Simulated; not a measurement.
# F6CdBr, a composed functional: a self-consistent calculation at fixed positions

Program: an electronic-structure code (development build), plane waves with its own PAW datasets. The cell is a known structure type with other elements put in, then strained and with its atoms displaced. It was generated, and needn't be a real material.

## Input

Lengths are in Å, energies in eV and positions fractional. Keys for the starting density, mixing and convergence are left out.

```yaml
crystal:
  lattice:
    - [5.439552, 0.002313, -0.03462]
    - [-2.717773, 4.655418, -0.021823]
    - [-2.75208, 1.507999, 5.028957]
  atoms:
    - { symbol: F, position: [0.272838, 0.090287, 0.789725] }
    - { symbol: F, position: [0.917814, 0.359187, 0.801031] }
    - { symbol: F, position: [0.608283, 0.772153, 0.755535] }
    - { symbol: F, position: [0.786579, 0.933043, 0.253004] }
    - { symbol: F, position: [0.099897, 0.588833, 0.236999] }
    - { symbol: F, position: [0.386523, 0.256476, 0.225229] }
    - { symbol: Cd, position: [0.470164, 0.507797, 0.44879] }
    - { symbol: Br, position: [0.999623, 0.982171, 0.982623] }
kpoints:
  mp_grid: { grid: [3, 3, 2], shift: [0, 0, 0] }
magnetization:
  spin_polarized: false
scf:
  occupations: { method: fermi_dirac }
hamiltonian:
  pseudopotentials: { kind: paw }
  xc: { exchange: pbesol, correlation: pbesol, exx: { coeff: 0.173 } }
basis:
  ecutwfc: 420
```

## Result

The hybrid ran on the mesh above. Its free energy and density were then corrected to a 4×4×4 mesh, by adding the change that a PBEsol run showed between the two meshes.

- Free energy: -15748.9278 eV per cell, -1968.6160 eV per atom (its zero depends on the PAW datasets)
- Valence electrons: 69
- k-points at the start of the run: 10
- Spin: not polarised

Electrons near each atom are the smooth valence density's integral over a sphere (radii in Å: F 0.96, Cd 1.40, Br 1.40). The spheres may overlap, only waves up to 11 Å⁻¹ are summed, and the values aren't ionic charges.

| Atom | Electrons |
|---|---|
| F 1 | 6.62 |
| F 2 | 6.59 |
| F 3 | 6.62 |
| F 4 | 6.62 |
| F 5 | 6.69 |
| F 6 | 6.66 |
| Cd 7 | 18.72 |
| Br 8 | 5.93 |

Long-wave Fourier components of the smooth valence density, as its integral over the cell times exp(-iG·r), in electrons:

| h k l | d, Å | Re | Im |
|---|---|---|---|
| 0 0 1 | 5.024 | -6.19 | -5.42 |
| 1 -1 -1 | 4.486 | -12.1 | 0.87 |
| 0 1 0 | 4.470 | -9.68 | -1.18 |
| 1 0 0 | 4.460 | -10.3 | -3.84 |
| 1 0 -1 | 4.022 | 22.3 | -1.58 |
| 1 -1 0 | 3.980 | 20.4 | 5.95 |
| 0 1 1 | 3.931 | 19.1 | 4.09 |
| 0 1 -1 | 2.954 | 13.0 | -9.10 |
| 1 -1 -2 | 2.942 | 12.5 | -6.89 |
| 1 0 1 | 2.912 | 12.5 | 3.39 |
| 2 -1 -1 | 2.720 | -1.11 | 2.59 |
| 1 1 0 | 2.697 | 0.41 | 3.44 |
| 1 -2 -1 | 2.695 | -0.78 | -0.43 |
| 1 0 -2 | 2.560 | -8.78 | 2.87 |

This state isn't known to be the ground state.
